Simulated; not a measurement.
# Sc4Mn8, r2SCAN: a self-consistent calculation at fixed positions

Program: an electronic-structure code (development build), plane waves with its own PAW datasets. The cell is a known structure type with other elements put in, then strained and with its atoms displaced. It was generated, and needn't be a real material.

## Input

Lengths are in Å, energies in eV and positions fractional. Keys for the starting density, mixing and convergence are left out.

```yaml
crystal:
  lattice:
    - [5.081888, -0.013227, 0.011443]
    - [-2.552399, 4.398801, -0.046641]
    - [0.018816, -0.07769, 8.327477]
  atoms:
    - { symbol: Sc, position: [0.35772, 0.6853, 0.062342] }
    - { symbol: Sc, position: [0.684938, 0.328508, 0.566842] }
    - { symbol: Sc, position: [0.29487, 0.621858, 0.443194] }
    - { symbol: Sc, position: [0.672152, 0.318934, 0.905793] }
    - { symbol: Mn, position: [0.856414, 0.681426, 0.273312] }
    - { symbol: Mn, position: [0.117045, 0.809094, 0.758416] }
    - { symbol: Mn, position: [0.341949, 0.195668, 0.24083] }
    - { symbol: Mn, position: [0.185429, 0.346047, 0.741246] }
    - { symbol: Mn, position: [0.806148, 0.130377, 0.260883] }
    - { symbol: Mn, position: [0.663002, 0.829308, 0.759305] }
    - { symbol: Mn, position: [0.008993, 0.038426, 0.016858] }
    - { symbol: Mn, position: [0.005925, 0.02921, 0.532462] }
kpoints:
  mp_grid: { grid: [4, 4, 2], shift: [0.5, 0.0, 0.5] }
magnetization:
  spin_polarized: false
scf:
  occupations: { method: fermi_dirac, width: 0.0207 }
  lower_state_search: "off"
hamiltonian:
  pseudopotentials: { kind: paw }
  xc: r2scan
basis:
  ecutwfc: 500
```

## Result

- Free energy: -39789.3380 eV per cell, -3315.7782 eV per atom (its zero depends on the PAW datasets)
- Energy extrapolated to zero smearing: -39789.3284 eV per cell
- Valence electrons: 164
- k-points at the start of the run: 16
- Spin: not polarised

Electrons near each atom are the smooth valence density's integral over a sphere (radii in Å: Sc 1.40, Mn 1.40). The spheres may overlap, only waves up to 11 Å⁻¹ are summed, and the values aren't ionic charges.

| Atom | Electrons |
|---|---|
| Sc 1 | 9.55 |
| Sc 2 | 9.66 |
| Sc 3 | 9.62 |
| Sc 4 | 9.63 |
| Mn 5 | 14.59 |
| Mn 6 | 14.78 |
| Mn 7 | 14.65 |
| Mn 8 | 14.91 |
| Mn 9 | 14.69 |
| Mn 10 | 14.81 |
| Mn 11 | 14.68 |
| Mn 12 | 14.87 |

Long-wave Fourier components of the smooth valence density, as its integral over the cell times exp(-iG·r), in electrons:

| h k l | d, Å | Re | Im |
|---|---|---|---|
| 0 0 1 | 8.326 | -2.18 | 3.90 |
| 1 -1 0 | 4.409 | 23.1 | 5.51 |
| 0 1 0 | 4.392 | 18.8 | -3.98 |
| 1 0 0 | 4.389 | 23.4 | 1.20 |
| 0 0 2 | 4.163 | -29.4 | -1.20 |
| 1 -1 1 | 3.917 | -7.54 | 0.62 |
| 0 1 -1 | 3.915 | 14.1 | 4.33 |
| 1 0 -1 | 3.891 | -12.2 | -4.53 |
| 1 -1 -1 | 3.875 | 8.32 | 0.45 |
| 1 0 1 | 3.874 | 3.36 | 1.33 |
| 0 1 1 | 3.855 | -5.23 | -1.64 |
| 0 1 -2 | 3.050 | 6.78 | 2.08 |
| 1 -1 2 | 3.047 | 1.61 | -1.02 |
| 1 0 -2 | 3.029 | 9.09 | -1.42 |

This state isn't known to be the ground state.
